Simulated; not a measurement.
# Pd2B2Nd, a composed functional: a self-consistent calculation at fixed positions

Program: an electronic-structure code (development build), plane waves with its own PAW datasets. The cell is a known structure type with other elements put in, then strained and with its atoms displaced. It was generated, and needn't be a real material.

## Input

Lengths are in Å, energies in eV and positions fractional. Keys for the starting density, mixing and convergence are left out.

```yaml
crystal:
  lattice:
    - [0.010982, 3.863692, 0.001867]
    - [3.844338, 0.010982, 0.00712]
    - [1.919201, 1.935119, -4.581497]
  atoms:
    - { symbol: Pd, position: [0.770921, 0.228352, 0.503145] }
    - { symbol: Pd, position: [0.27852, 0.733883, 0.492355] }
    - { symbol: B, position: [0.39173, 0.387906, 0.252985] }
    - { symbol: B, position: [0.652531, 0.585549, 0.795007] }
    - { symbol: Nd, position: [0.024069, 0.96611, 0.957339] }
kpoints:
  mp_grid: { grid: [5, 5, 4], shift: [0.5, 0.5, 0.5] }
magnetization:
  spin_polarized: false
scf:
  occupations: { method: fermi_dirac }
  lower_state_search: "off"
hamiltonian:
  pseudopotentials: { kind: paw }
  xc: { exchange: { rpw86: 0.38, pbe: 0.62 }, correlation: lyp }
basis:
  ecutwfc: 420
```

## Result

- Free energy: -21633.1292 eV per cell, -4326.6258 eV per atom (its zero depends on the PAW datasets)
- Energy extrapolated to zero smearing: -21632.8930 eV per cell
- Valence electrons: 56
- k-points at the start of the run: 50
- Spin: not polarised

Electrons near each atom are the smooth valence density's integral over a sphere (radii in Å: Pd 1.40, B 1.15, Nd 1.40). The spheres may overlap, only waves up to 11 Å⁻¹ are summed, and the values aren't ionic charges.

| Atom | Electrons |
|---|---|
| Pd 1 | 17.67 |
| Pd 2 | 17.70 |
| B 3 | 2.83 |
| B 4 | 2.72 |
| Nd 5 | 11.72 |

Long-wave Fourier components of the smooth valence density, as its integral over the cell times exp(-iG·r), in electrons:

| h k l | d, Å | Re | Im |
|---|---|---|---|
| 0 0 1 | 4.586 | -19.5 | 2.10 |
| 1 0 0 | 3.562 | 4.88 | -0.73 |
| 1 0 1 | 3.559 | 4.88 | 1.80 |
| 0 1 0 | 3.550 | 5.36 | 1.54 |
| 0 1 1 | 3.541 | 5.06 | 3.91 |
| 1 1 1 | 2.733 | -13.8 | 1.83 |
| 1 -1 0 | 2.717 | -13.0 | 3.26 |
| 1 0 -1 | 2.399 | 6.41 | -2.04 |
| 0 1 -1 | 2.397 | 4.44 | -0.15 |
| 1 0 2 | 2.396 | 5.81 | 1.30 |
| 0 1 2 | 2.389 | 3.46 | 2.76 |
| 1 1 0 | 2.351 | 23.0 | -0.41 |
| 1 1 2 | 2.344 | 22.2 | 2.25 |
| 1 -1 1 | 2.340 | 22.5 | -5.32 |

This state isn't known to be the ground state.
